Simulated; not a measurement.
# Cr4As4Os4Se8, PBE: a self-consistent calculation at fixed positions

Program: an electronic-structure code (development build), plane waves with its own PAW datasets. The cell is a stack of two films. It was generated, and needn't be a real material.

## Input

Lengths are in Å, energies in eV and positions fractional. Keys for the starting density, mixing and convergence are left out.

```yaml
crystal:
  lattice:
    - [5.432643, 0.101789, 0.117432]
    - [-0.105979, -5.865397, 0.027397]
    - [0.209202, -0.046878, 10.399122]
  atoms:
    - { symbol: Cr, position: [0.557578, 0.99317, 0.264103] }
    - { symbol: Cr, position: [0.469915, 0.663098, 0.094675] }
    - { symbol: Cr, position: [0.003516, 0.516331, 0.09128] }
    - { symbol: Cr, position: [0.007586, 0.109098, 0.230963] }
    - { symbol: As, position: [0.723082, 0.421171, 0.266974] }
    - { symbol: As, position: [0.354129, 0.242325, 0.103088] }
    - { symbol: As, position: [0.759243, 0.901114, 0.090943] }
    - { symbol: As, position: [0.161234, 0.75124, 0.251631] }
    - { symbol: Os, position: [0.984463, 0.710606, 0.539704] }
    - { symbol: Os, position: [0.000989, 0.208862, 0.843309] }
    - { symbol: Os, position: [0.491768, 0.18668, 0.55734] }
    - { symbol: Os, position: [0.502943, 0.727309, 0.801823] }
    - { symbol: Se, position: [0.378604, 0.090749, 0.76671] }
    - { symbol: Se, position: [0.606568, 0.788839, 0.464161] }
    - { symbol: Se, position: [0.106715, 0.634863, 0.874587] }
    - { symbol: Se, position: [0.903922, 0.293923, 0.585264] }
    - { symbol: Se, position: [0.627692, 0.29066, 0.912345] }
    - { symbol: Se, position: [0.358649, 0.546966, 0.600188] }
    - { symbol: Se, position: [0.881771, 0.800972, 0.754109] }
    - { symbol: Se, position: [0.137385, 0.070526, 0.461672] }
kpoints:
  mp_grid: { grid: [4, 3, 2], shift: [0.5, 0.0, 0.0] }
magnetization:
  spin_polarized: false
scf:
  occupations: { method: fermi_dirac }
  lower_state_search: "off"
hamiltonian:
  pseudopotentials: { kind: paw }
  xc: pbe
basis:
  ecutwfc: 420
```

## Result

- Free energy: -122212.3194 eV per cell, -6110.6160 eV per atom (its zero depends on the PAW datasets)
- Energy extrapolated to zero smearing: -122212.0501 eV per cell
- Valence electrons: 308
- k-points at the start of the run: 12
- Spin: not polarised

Electrons near each atom are the smooth valence density's integral over a sphere (radii in Å: Cr 1.40, As 1.40, Os 1.40, Se 1.40). The spheres may overlap, only waves up to 11 Å⁻¹ are summed, and the values aren't ionic charges.

| Atom | Electrons |
|---|---|
| Cr 1 | 13.84 |
| Cr 2 | 13.86 |
| Cr 3 | 13.69 |
| Cr 4 | 13.85 |
| As 5 | 14.12 |
| As 6 | 14.31 |
| As 7 | 14.76 |
| As 8 | 14.43 |
| Os 9 | 15.32 |
| Os 10 | 15.15 |
| Os 11 | 15.40 |
| Os 12 | 15.47 |
| Se 13 | 15.86 |
| Se 14 | 15.50 |
| Se 15 | 15.86 |
| Se 16 | 15.48 |
| Se 17 | 15.55 |
| Se 18 | 15.61 |
| Se 19 | 16.19 |
| Se 20 | 15.69 |

Long-wave Fourier components of the smooth valence density, as its integral over the cell times exp(-iG·r), in electrons:

| h k l | d, Å | Re | Im |
|---|---|---|---|
| 0 0 1 | 10.392 | -0.51 | 8.73 |
| 0 1 0 | 5.862 | 8.82 | 7.92 |
| 1 0 0 | 5.426 | 0.71 | 2.81 |
| 0 0 2 | 5.196 | -10.6 | -22.2 |
| 0 1 1 | 5.129 | -12.7 | -12.2 |
| 0 1 -1 | 5.083 | -16.4 | 7.53 |
| 1 0 1 | 4.895 | 4.95 | 3.56 |
| 1 0 -1 | 4.729 | -9.28 | 3.62 |
| 1 -1 0 | 4.058 | -5.67 | -0.45 |
| 1 1 0 | 3.911 | -8.35 | 4.45 |
| 0 1 2 | 3.909 | -20.7 | 7.52 |
| 0 1 -2 | 3.869 | -16.5 | -24.3 |
| 1 0 2 | 3.834 | -7.46 | 5.98 |
| 1 -1 1 | 3.811 | -6.86 | 8.43 |

This state isn't known to be the ground state.
